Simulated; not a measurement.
# CrOYb3, B3LYP: a self-consistent calculation at fixed positions

Program: an electronic-structure code (development build), plane waves with its own PAW datasets. The cell is a known structure type with other elements put in, at an estimated volume. It was generated, and needn't be a real material.

## Input

Lengths are in Å, energies in eV and positions fractional. Keys for the starting density, mixing and convergence are left out.

```yaml
crystal:
  lattice:
    - [4.584689, 0.0, 0.0]
    - [0.0, 4.584689, 0.0]
    - [0.0, 0.0, 4.584689]
  atoms:
    - { symbol: Cr, position: [0.0, 0.0, 0.0], spin: 3.0 }
    - { symbol: O, position: [0.5, 0.5, 0.5] }
    - { symbol: Yb, position: [0.0, 0.5, 0.5], spin: -1.0 }
    - { symbol: Yb, position: [0.5, 0.0, 0.5], spin: 1.0 }
    - { symbol: Yb, position: [0.5, 0.5, 0.0], spin: -1.0 }
kpoints:
  mp_grid: { grid: [2, 2, 2], shift: [0, 0, 0] }
magnetization:
  spin_polarized: true
scf:
  occupations: { method: fermi_dirac }
hamiltonian:
  pseudopotentials: { kind: paw }
  xc: b3lyp
basis:
  ecutwfc: 420
```

## Result

The hybrid ran on the mesh above. Its free energy and density were then corrected to a 4×4×4 mesh, by adding the change that a BLYP run showed between the two meshes.

- Free energy: -45372.9659 eV per cell, -9074.5932 eV per atom (its zero depends on the PAW datasets)
- Valence electrons: 92
- k-points at the start of the run: 6
- Spin: collinear
- Total spin moment of the cell: about 4.1 μB

Electrons near each atom are the smooth valence density's integral over a sphere (radii in Å: Cr 1.40, O 0.95, Yb 1.40). The spheres may overlap, only waves up to 11 Å⁻¹ are summed, and the values aren't ionic charges. The spin moments are the program's own, from other spheres that don't overlap.

| Atom | Electrons | Spin moment, μB |
|---|---|---|
| Cr 1 | 13.09 | 4.11 |
| O 2 | 5.84 | -0.01 |
| Yb 3 | 22.35 | 0.03 |
| Yb 4 | 22.35 | 0.04 |
| Yb 5 | 22.35 | 0.03 |

Long-wave Fourier components of the smooth valence density, as its integral over the cell times exp(-iG·r), in electrons:

| h k l | d, Å | Re | Im |
|---|---|---|---|
| 0 0 1 | 4.585 | -13.6 | 0.00 |
| 0 1 0 | 4.585 | -13.7 | 0.00 |
| 1 0 0 | 4.585 | -13.6 | 0.00 |
| 0 1 1 | 3.242 | -2.66 | 0.00 |
| 0 1 -1 | 3.242 | -2.66 | 0.00 |
| 1 0 1 | 3.242 | -2.66 | 0.00 |
| 1 0 -1 | 3.242 | -2.66 | 0.00 |
| 1 1 0 | 3.242 | -2.66 | 0.00 |
| 1 -1 0 | 3.242 | -2.66 | 0.00 |
| 1 1 1 | 2.647 | 50.2 | 0.00 |
| 1 1 -1 | 2.647 | 50.2 | 0.00 |
| 1 -1 1 | 2.647 | 50.2 | 0.00 |
| 1 -1 -1 | 2.647 | 50.2 | 0.00 |
| 0 0 2 | 2.292 | 52.5 | 0.00 |

This state isn't known to be the ground state. A hybrid can settle in a wrong state on a partly filled d or f shell, so these values are doubtful.
